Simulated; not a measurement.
# Rh2Mn6N2, a composed functional: a self-consistent calculation at fixed positions

Program: an electronic-structure code (development build), plane waves with its own PAW datasets. The cell is a stack of two films. It was generated, and needn't be a real material.

## Input

Lengths are in Å, energies in eV and positions fractional. Keys for the starting density, mixing and convergence are left out.

```yaml
crystal:
  lattice:
    - [3.919649, 0.038513, -0.047927]
    - [0.038513, 3.848783, -0.051979]
    - [-0.106043, -0.115008, 8.734737]
  atoms:
    - { symbol: Rh, position: [0.473442, 0.970751, 0.332502], spin: 1.0 }
    - { symbol: Mn, position: [0.457893, 0.526893, 0.100372], spin: 4.5 }
    - { symbol: Mn, position: [0.98255, 0.011091, 0.118793], spin: 4.5 }
    - { symbol: Mn, position: [0.954234, 0.52653, 0.343238], spin: 4.5 }
    - { symbol: "N", position: [0.970127, 0.546189, 0.112041] }
    - { symbol: Rh, position: [0.71184, 0.888221, 0.855538], spin: 1.0 }
    - { symbol: Mn, position: [0.194503, 0.387104, 0.872374], spin: 4.5 }
    - { symbol: Mn, position: [0.683547, 0.401598, 0.624937], spin: 4.5 }
    - { symbol: Mn, position: [0.183134, 0.919088, 0.643985], spin: 4.5 }
    - { symbol: "N", position: [0.201348, 0.402916, 0.638409] }
kpoints:
  mp_grid: { grid: [5, 5, 2], shift: [0.0, 0.0, 0.0] }
magnetization:
  spin_polarized: true
scf:
  occupations: { method: fermi_dirac }
hamiltonian:
  pseudopotentials: { kind: paw }
  xc: { exchange: r2scan, correlation: pbe }
basis:
  ecutwfc: 500
```

## Result

- Free energy: -37022.8302 eV per cell, -3702.2830 eV per atom (its zero depends on the PAW datasets)
- Energy extrapolated to zero smearing: -37022.7506 eV per cell
- Valence electrons: 134
- k-points at the start of the run: 26
- Spin: collinear
- Total spin moment of the cell: about 0.4 μB

Electrons near each atom are the smooth valence density's integral over a sphere (radii in Å: Rh 1.40, Mn 1.40, N 1.02). The spheres may overlap, only waves up to 11 Å⁻¹ are summed, and the values aren't ionic charges. The spin moments are the program's own, from other spheres that don't overlap.

| Atom | Electrons | Spin moment, μB |
|---|---|---|
| Rh 1 | 16.27 | 0.33 |
| Mn 2 | 14.91 | 3.02 |
| Mn 3 | 15.07 | -2.85 |
| Mn 4 | 14.32 | 3.59 |
| N 5 | 5.21 | -0.01 |
| Rh 6 | 16.36 | -0.27 |
| Mn 7 | 14.53 | -3.39 |
| Mn 8 | 14.67 | -3.18 |
| Mn 9 | 14.84 | 3.06 |
| N 10 | 5.15 | 0.05 |

Long-wave Fourier components of the smooth valence density, as its integral over the cell times exp(-iG·r), in electrons:

| h k l | d, Å | Re | Im |
|---|---|---|---|
| 0 0 1 | 8.730 | 7.60 | 0.82 |
| 0 0 2 | 4.365 | -13.7 | -8.04 |
| 1 0 0 | 3.918 | 5.04 | -2.24 |
| 0 1 0 | 3.847 | -4.29 | 3.85 |
| 1 0 -1 | 3.607 | 0.45 | -0.01 |
| 0 1 -1 | 3.555 | -7.00 | 1.80 |
| 1 0 1 | 3.543 | 5.15 | -0.91 |
| 0 1 1 | 3.487 | 4.82 | 2.15 |
| 1 0 -2 | 2.951 | 4.40 | 3.46 |
| 0 1 -2 | 2.925 | -3.22 | -8.01 |
| 0 0 3 | 2.910 | 11.4 | 2.03 |
| 1 0 2 | 2.882 | -6.05 | -3.94 |
| 0 1 2 | 2.849 | -11.5 | 1.20 |
| 1 1 0 | 2.772 | -5.51 | -1.16 |

This state isn't known to be the ground state.
